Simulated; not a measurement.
# Si2LaIr2, PBE: a self-consistent calculation at fixed positions

Program: an electronic-structure code (development build), plane waves with its own PAW datasets. The cell is a known structure type with other elements put in, then strained and with its atoms displaced. It was generated, and needn't be a real material.

## Input

Lengths are in Å, energies in eV and positions fractional. Keys for the starting density, mixing and convergence are left out.

```yaml
crystal:
  lattice:
    - [-0.005941, 4.38008, 0.003118]
    - [4.381583, -0.005941, 0.000295]
    - [2.187479, 2.183446, -5.070231]
  atoms:
    - { symbol: Si, position: [0.383306, 0.373069, 0.244891] }
    - { symbol: Si, position: [0.630333, 0.591366, 0.759951] }
    - { symbol: La, position: [0.967002, 0.991667, 0.006849] }
    - { symbol: Ir, position: [0.764919, 0.253681, 0.541276] }
    - { symbol: Ir, position: [0.223328, 0.75255, 0.524997] }
kpoints:
  mp_grid: { grid: [5, 5, 4], shift: [0.0, 0.0, 0.0] }
magnetization:
  spin_polarized: false
scf:
  occupations: { method: tetrahedron }
hamiltonian:
  pseudopotentials: { kind: paw }
  xc: pbe
basis:
  ecutwfc: 420
```

## Result

- Free energy: -31396.2518 eV per cell, -6279.2504 eV per atom (its zero depends on the PAW datasets)
- Valence electrons: 53
- k-points at the start of the run: 51
- Spin: not polarised

Electrons near each atom are the smooth valence density's integral over a sphere (radii in Å: Si 1.40, La 1.40, Ir 1.40). The spheres may overlap, only waves up to 11 Å⁻¹ are summed, and the values aren't ionic charges.

| Atom | Electrons |
|---|---|
| Si 1 | 3.43 |
| Si 2 | 3.86 |
| La 3 | 8.20 |
| Ir 4 | 16.00 |
| Ir 5 | 15.93 |

Long-wave Fourier components of the smooth valence density, as its integral over the cell times exp(-iG·r), in electrons:

| h k l | d, Å | Re | Im |
|---|---|---|---|
| 0 0 1 | 5.072 | -19.6 | 5.48 |
| 1 0 0 | 4.023 | 6.34 | 1.50 |
| 0 1 0 | 4.023 | 2.87 | -0.03 |
| 0 1 1 | 4.022 | 4.75 | -0.51 |
| 1 0 1 | 4.019 | -1.45 | 1.95 |
| 1 -1 0 | 3.102 | -14.0 | -0.93 |
| 1 1 1 | 3.094 | -13.4 | 4.92 |
| 1 0 -1 | 2.678 | 2.69 | 0.43 |
| 0 1 -1 | 2.677 | 3.17 | 0.27 |
| 0 1 2 | 2.677 | 2.47 | 0.80 |
| 1 0 2 | 2.675 | 7.83 | -1.18 |
| 1 -1 -1 | 2.647 | 19.6 | 5.19 |
| 1 -1 1 | 2.645 | 20.1 | -2.23 |
| 1 1 0 | 2.642 | 20.3 | 1.06 |

This state isn't known to be the ground state.
